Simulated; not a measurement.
# CsO2, r2SCAN with spin-orbit coupling: a self-consistent calculation at fixed positions

Program: an electronic-structure code (development build), plane waves with its own PAW datasets. The cell is a known structure type with other elements put in, then strained and with its atoms displaced. It was generated, and needn't be a real material.

## Input

Lengths are in Å, energies in eV and positions fractional. Keys for the starting density, mixing and convergence are left out.

```yaml
crystal:
  lattice:
    - [0.079654, 4.508229, -0.010376]
    - [4.297056, 0.079654, -0.081463]
    - [2.255833, 2.302537, -3.574079]
  atoms:
    - { symbol: Cs, position: [0.000819, 0.00503, 0.99659] }
    - { symbol: O, position: [0.407689, 0.405791, 0.184017] }
    - { symbol: O, position: [0.589345, 0.606335, 0.808449] }
kpoints:
  mp_grid: { grid: [5, 5, 5], shift: [0.5, 0.5, 0.0] }
magnetization:
  noncollinear: true
  spin_orbit: true
scf:
  occupations: { method: fermi_dirac }
hamiltonian:
  pseudopotentials: { kind: paw_fr }
  xc: r2scan
basis:
  ecutwfc: 500
```

## Result

- Free energy: -6807.5342 eV per cell, -2269.1781 eV per atom (its zero depends on the PAW datasets)
- Energy extrapolated to zero smearing: -6807.4492 eV per cell
- Valence electrons: 21
- k-points at the start of the run: 63
- Spin: spinor wavefunctions, with every site's spin moment under 0.01 μB

Electrons near each atom are the smooth valence density's integral over a sphere (radii in Å: Cs 1.40, O 0.95). The spheres may overlap, only waves up to 11 Å⁻¹ are summed, and the values aren't ionic charges.

| Atom | Electrons |
|---|---|
| Cs 1 | 6.70 |
| O 2 | 5.77 |
| O 3 | 5.77 |

Long-wave Fourier components of the smooth valence density, as its integral over the cell times exp(-iG·r), in electrons:

| h k l | d, Å | Re | Im |
|---|---|---|---|
| 1 0 1 | 3.804 | -3.66 | -0.19 |
| 1 0 0 | 3.791 | -3.89 | -0.10 |
| 0 1 1 | 3.730 | -4.03 | 0.08 |
| 0 1 0 | 3.607 | -3.64 | 0.17 |
| 0 0 1 | 3.526 | 7.40 | 0.17 |
| 1 1 1 | 3.166 | 12.3 | -0.10 |
| 1 -1 0 | 3.054 | 11.9 | 0.50 |
| 1 1 2 | 2.392 | 4.35 | 0.06 |
| 1 -1 -1 | 2.337 | 4.40 | 0.08 |
| 1 1 0 | 2.321 | 3.81 | -0.12 |
| 1 -1 1 | 2.281 | 3.40 | 0.21 |
| 2 0 1 | 2.253 | 7.84 | 0.29 |
| 0 2 1 | 2.146 | 7.18 | -0.37 |
| 0 1 2 | 2.096 | 2.15 | 0.02 |

A later search on this cell and these settings reached a state 101 meV per atom lower, so the state above isn't the ground state.
